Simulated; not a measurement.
# Sm2, r2SCAN: a self-consistent calculation at fixed positions

Program: an electronic-structure code (development build), plane waves with its own PAW datasets. The cell is strained, with displaced atoms. It was generated, and needn't be a real material.

## Input

Lengths are in Å, energies in eV and positions fractional. Keys for the starting density, mixing and convergence are left out.

```yaml
crystal:
  lattice:
    - [3.620165, 0.018952, 0.015022]
    - [-1.79367, 3.123505, -0.014418]
    - [0.108903, -0.057817, 25.920796]
  atoms:
    - { symbol: Sm, position: [0.303493, 0.678359, 0.252892] }
    - { symbol: Sm, position: [0.668728, 0.350549, 0.757623] }
kpoints:
  mp_grid: { grid: [6, 6, 1], shift: [0.0, 0.0, 0.0] }
magnetization:
  spin_polarized: false
scf:
  occupations: { method: fermi_dirac }
  lower_state_search: standard
hamiltonian:
  pseudopotentials: { kind: paw }
  xc: r2scan
basis:
  ecutwfc: 500
```

## Result

- Free energy: -16503.5598 eV per cell, -8251.7799 eV per atom (its zero depends on the PAW datasets)
- Energy extrapolated to zero smearing: -16503.4228 eV per cell
- Valence electrons: 32
- k-points at the start of the run: 20
- Spin: not polarised

Electrons near each atom are the smooth valence density's integral over a sphere (radii in Å: Sm 1.40). The spheres may overlap, only waves up to 11 Å⁻¹ are summed, and the values aren't ionic charges.

| Atom | Electrons |
|---|---|
| Sm 1 | 13.70 |
| Sm 2 | 13.70 |

Long-wave Fourier components of the smooth valence density, as its integral over the cell times exp(-iG·r), in electrons:

| h k l | d, Å | Re | Im |
|---|---|---|---|
| 0 0 1 | 25.920 | 0.47 | -0.02 |
| 0 0 2 | 12.960 | -30.6 | 2.03 |
| 0 0 3 | 8.640 | -1.30 | 0.13 |
| 0 0 4 | 6.480 | 27.1 | -3.61 |
| 0 0 5 | 5.184 | 1.86 | -0.31 |
| 0 0 6 | 4.320 | -22.8 | 4.58 |
| 0 0 7 | 3.703 | -2.15 | 0.51 |
| 0 0 8 | 3.240 | 18.5 | -5.00 |
| 1 0 0 | 3.149 | -7.28 | -0.64 |
| 0 1 0 | 3.133 | -9.08 | 0.83 |
| 1 0 1 | 3.128 | -16.2 | -0.88 |
| 1 0 -1 | 3.124 | 15.9 | 1.92 |
| 1 -1 0 | 3.120 | -9.89 | -1.78 |
| 0 1 -1 | 3.112 | -15.2 | 0.88 |

This state isn't known to be the ground state.
